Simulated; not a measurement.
# Ir4Y2Si4, a composed functional: a self-consistent calculation at fixed positions

Program: an electronic-structure code (development build), plane waves with its own PAW datasets. The cell is strained, with displaced atoms. It was generated, and needn't be a real material.

## Input

Lengths are in Å, energies in eV and positions fractional. Keys for the starting density, mixing and convergence are left out.

```yaml
crystal:
  lattice:
    - [4.020939, -0.016906, -0.014206]
    - [-0.016906, 3.882027, 0.086241]
    - [-0.03391, 0.205859, 10.039609]
  atoms:
    - { symbol: Ir, position: [0.743485, 0.261354, 0.000258] }
    - { symbol: Ir, position: [0.241319, 0.753162, 0.999647] }
    - { symbol: Ir, position: [0.238763, 0.258453, 0.623848] }
    - { symbol: Ir, position: [0.749718, 0.754783, 0.378758] }
    - { symbol: "Y", position: [0.245606, 0.239901, 0.25106] }
    - { symbol: "Y", position: [0.762029, 0.7608, 0.749875] }
    - { symbol: Si, position: [0.753039, 0.254451, 0.504522] }
    - { symbol: Si, position: [0.240575, 0.744193, 0.505655] }
    - { symbol: Si, position: [0.261843, 0.255702, 0.865641] }
    - { symbol: Si, position: [0.759059, 0.749033, 0.130182] }
kpoints:
  mp_grid: { grid: [5, 5, 2], shift: [0.5, 0.5, 0.0] }
magnetization:
  spin_polarized: false
scf:
  occupations: { method: gaussian, width: 0.0276 }
  lower_state_search: "off"
hamiltonian:
  pseudopotentials: { kind: paw }
  xc: { exchange: rpbe, correlation: lyp }
basis:
  ecutwfc: 420
```

## Result

- Free energy: -58013.4199 eV per cell, -5801.3420 eV per atom (its zero depends on the PAW datasets)
- Energy extrapolated to zero smearing: -58013.4194 eV per cell
- Valence electrons: 106
- k-points at the start of the run: 26
- Spin: not polarised

Electrons near each atom are the smooth valence density's integral over a sphere (radii in Å: Ir 1.40, Y 1.40, Si 1.40). The spheres may overlap, only waves up to 11 Å⁻¹ are summed, and the values aren't ionic charges.

| Atom | Electrons |
|---|---|
| Ir 1 | 16.44 |
| Ir 2 | 16.44 |
| Ir 3 | 16.70 |
| Ir 4 | 16.57 |
| Y 5 | 8.95 |
| Y 6 | 8.99 |
| Si 7 | 4.35 |
| Si 8 | 4.39 |
| Si 9 | 4.26 |
| Si 10 | 4.28 |

Long-wave Fourier components of the smooth valence density, as its integral over the cell times exp(-iG·r), in electrons:

| h k l | d, Å | Re | Im |
|---|---|---|---|
| 0 0 1 | 10.032 | 6.71 | 0.50 |
| 0 0 2 | 5.016 | 17.1 | -0.24 |
| 1 0 0 | 4.021 | 1.90 | 0.04 |
| 0 1 0 | 3.879 | -0.23 | 0.04 |
| 1 0 -1 | 3.741 | -6.88 | -0.84 |
| 1 0 1 | 3.724 | 5.67 | 0.68 |
| 0 1 1 | 3.671 | 5.79 | -0.75 |
| 0 1 -1 | 3.567 | -6.35 | 0.66 |
| 0 0 3 | 3.344 | 31.9 | -0.18 |
| 1 0 -2 | 3.147 | 18.0 | 1.36 |
| 0 1 2 | 3.134 | -19.8 | 1.28 |
| 1 0 2 | 3.127 | -18.5 | -0.51 |
| 0 1 -2 | 3.007 | 16.6 | -0.42 |
| 1 -1 0 | 2.804 | 9.61 | -0.65 |

This state isn't known to be the ground state.
